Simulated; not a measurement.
# Sm4Sb4, PBE: a self-consistent calculation at fixed positions

Program: an electronic-structure code (development build), plane waves with its own PAW datasets. The cell is disordered. It was generated, and needn't be a real material.

## Input

Lengths are in Å, energies in eV and positions fractional. Keys for the starting density, mixing and convergence are left out.

```yaml
crystal:
  lattice:
    - [5.288869, -1.853364, -0.422226]
    - [4.417351, 4.437273, -0.424602]
    - [0.84359, -1.511197, 8.339832]
  atoms:
    - { symbol: Sm, position: [0.099685, 0.442352, 0.861015] }
    - { symbol: Sm, position: [0.537714, 0.832368, 0.702982] }
    - { symbol: Sm, position: [0.55314, 0.455079, 0.124026] }
    - { symbol: Sm, position: [0.665112, 0.253198, 0.510417] }
    - { symbol: Sb, position: [0.451462, 0.989979, 0.081925] }
    - { symbol: Sb, position: [0.817897, 0.755475, 0.287453] }
    - { symbol: Sb, position: [0.111909, 0.725842, 0.539261] }
    - { symbol: Sb, position: [0.937492, 0.001185, 0.859223] }
kpoints:
  mp_grid: { grid: [4, 3, 2], shift: [0.0, 0.5, 0.5] }
magnetization:
  spin_polarized: false
scf:
  occupations: { method: fermi_dirac }
  lower_state_search: "off"
hamiltonian:
  pseudopotentials: { kind: paw }
  xc: pbe
basis:
  ecutwfc: 420
```

## Result

- Free energy: -58900.9283 eV per cell, -7362.6160 eV per atom (its zero depends on the PAW datasets)
- Energy extrapolated to zero smearing: -58899.3194 eV per cell
- Valence electrons: 124
- k-points at the start of the run: 12
- Spin: not polarised

Electrons near each atom are the smooth valence density's integral over a sphere (radii in Å: Sm 1.40, Sb 1.40). The spheres may overlap, only waves up to 11 Å⁻¹ are summed, and the values aren't ionic charges.

| Atom | Electrons |
|---|---|
| Sm 1 | 13.70 |
| Sm 2 | 13.79 |
| Sm 3 | 13.72 |
| Sm 4 | 13.71 |
| Sb 5 | 13.13 |
| Sb 6 | 13.17 |
| Sb 7 | 13.25 |
| Sb 8 | 13.19 |

Long-wave Fourier components of the smooth valence density, as its integral over the cell times exp(-iG·r), in electrons:

| h k l | d, Å | Re | Im |
|---|---|---|---|
| 0 0 1 | 8.363 | 5.13 | 9.58 |
| 0 1 0 | 5.567 | 5.42 | 16.0 |
| 0 1 -1 | 5.057 | 1.74 | -17.9 |
| 1 0 0 | 5.008 | -6.10 | 14.5 |
| 1 1 0 | 5.002 | -1.91 | 15.5 |
| 1 0 1 | 4.604 | 6.60 | 7.08 |
| 1 1 -1 | 4.311 | -14.6 | -14.5 |
| 0 1 1 | 4.302 | 3.38 | -2.08 |
| 1 1 1 | 4.275 | -10.4 | -11.6 |
| 0 0 2 | 4.181 | 3.31 | -6.74 |
| 1 0 -1 | 4.043 | -15.7 | -21.4 |
| 0 1 -2 | 3.663 | -6.38 | -16.6 |
| 1 0 2 | 3.470 | -4.44 | 30.0 |
| 1 1 -2 | 3.223 | 31.0 | 16.3 |

This state isn't known to be the ground state.
